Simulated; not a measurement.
# Se8Lu4Cd2, PBE: a self-consistent calculation at fixed positions

Program: an electronic-structure code (development build), plane waves with its own PAW datasets. The cell is a known structure type with other elements put in, at an estimated volume. It was generated, and needn't be a real material.

## Input

Lengths are in Å, energies in eV and positions fractional. Keys for the starting density, mixing and convergence are left out.

```yaml
crystal:
  lattice:
    - [0.0, 5.72388, 5.72388]
    - [5.72388, 0.0, 5.72388]
    - [5.72388, 5.72388, 0.0]
  atoms:
    - { symbol: Se, position: [0.378, 0.378, 0.378] }
    - { symbol: Se, position: [0.384, 0.872, 0.872] }
    - { symbol: Se, position: [0.378, 0.378, 0.866] }
    - { symbol: Se, position: [0.872, 0.384, 0.872] }
    - { symbol: Se, position: [0.866, 0.378, 0.378] }
    - { symbol: Se, position: [0.872, 0.872, 0.872] }
    - { symbol: Se, position: [0.378, 0.866, 0.378] }
    - { symbol: Se, position: [0.872, 0.872, 0.384] }
    - { symbol: Lu, position: [0.625, 0.625, 0.625] }
    - { symbol: Lu, position: [0.125, 0.625, 0.625] }
    - { symbol: Lu, position: [0.625, 0.625, 0.125] }
    - { symbol: Lu, position: [0.625, 0.125, 0.625] }
    - { symbol: Cd, position: [0.0, 0.0, 0.0] }
    - { symbol: Cd, position: [0.25, 0.25, 0.25] }
kpoints:
  mp_grid: { grid: [3, 3, 3], shift: [0.0, 0.0, 0.0] }
magnetization:
  spin_polarized: false
scf:
  occupations: { method: gaussian, width: 0.1707 }
  lower_state_search: "off"
hamiltonian:
  pseudopotentials: { kind: paw }
  xc: pbe
basis:
  ecutwfc: 420
```

## Result

- Free energy: -119211.2167 eV per cell, -8515.0869 eV per atom (its zero depends on the PAW datasets)
- Energy extrapolated to zero smearing: -119211.2164 eV per cell
- Valence electrons: 268
- k-points at the start of the run: 4
- Spin: not polarised

Electrons near each atom are the smooth valence density's integral over a sphere (radii in Å: Se 1.40, Lu 1.40, Cd 1.40). The spheres may overlap, only waves up to 11 Å⁻¹ are summed, and the values aren't ionic charges.

| Atom | Electrons |
|---|---|
| Se 1 | 15.18 |
| Se 2 | 15.18 |
| Se 3 | 15.18 |
| Se 4 | 15.18 |
| Se 5 | 15.18 |
| Se 6 | 15.18 |
| Se 7 | 15.18 |
| Se 8 | 15.18 |
| Lu 9 | 22.77 |
| Lu 10 | 22.77 |
| Lu 11 | 22.77 |
| Lu 12 | 22.77 |
| Cd 13 | 18.83 |
| Cd 14 | 18.83 |

Long-wave Fourier components of the smooth valence density, as its integral over the cell times exp(-iG·r), in electrons:

| h k l | d, Å | Re | Im |
|---|---|---|---|
| 0 1 0 | 6.609 | -16.2 | 16.2 |
| 1 0 0 | 6.609 | -16.2 | 16.2 |
| 0 0 1 | 6.609 | -16.2 | 16.2 |
| 1 1 1 | 6.609 | -16.2 | -16.2 |
| 0 1 -1 | 4.047 | 31.4 | 0.00 |
| 1 0 -1 | 4.047 | 31.4 | 0.00 |
| 1 1 2 | 4.047 | 31.4 | 0.00 |
| 1 2 1 | 4.047 | 31.4 | 0.00 |
| 1 -1 0 | 4.047 | 31.4 | 0.00 |
| 2 1 1 | 4.047 | 31.4 | 0.00 |
| 0 2 1 | 3.452 | 40.0 | 40.0 |
| 1 1 -1 | 3.452 | 40.0 | -40.0 |
| 1 2 0 | 3.452 | 40.0 | 40.0 |
| 1 2 2 | 3.452 | 40.0 | -40.0 |

This state isn't known to be the ground state.
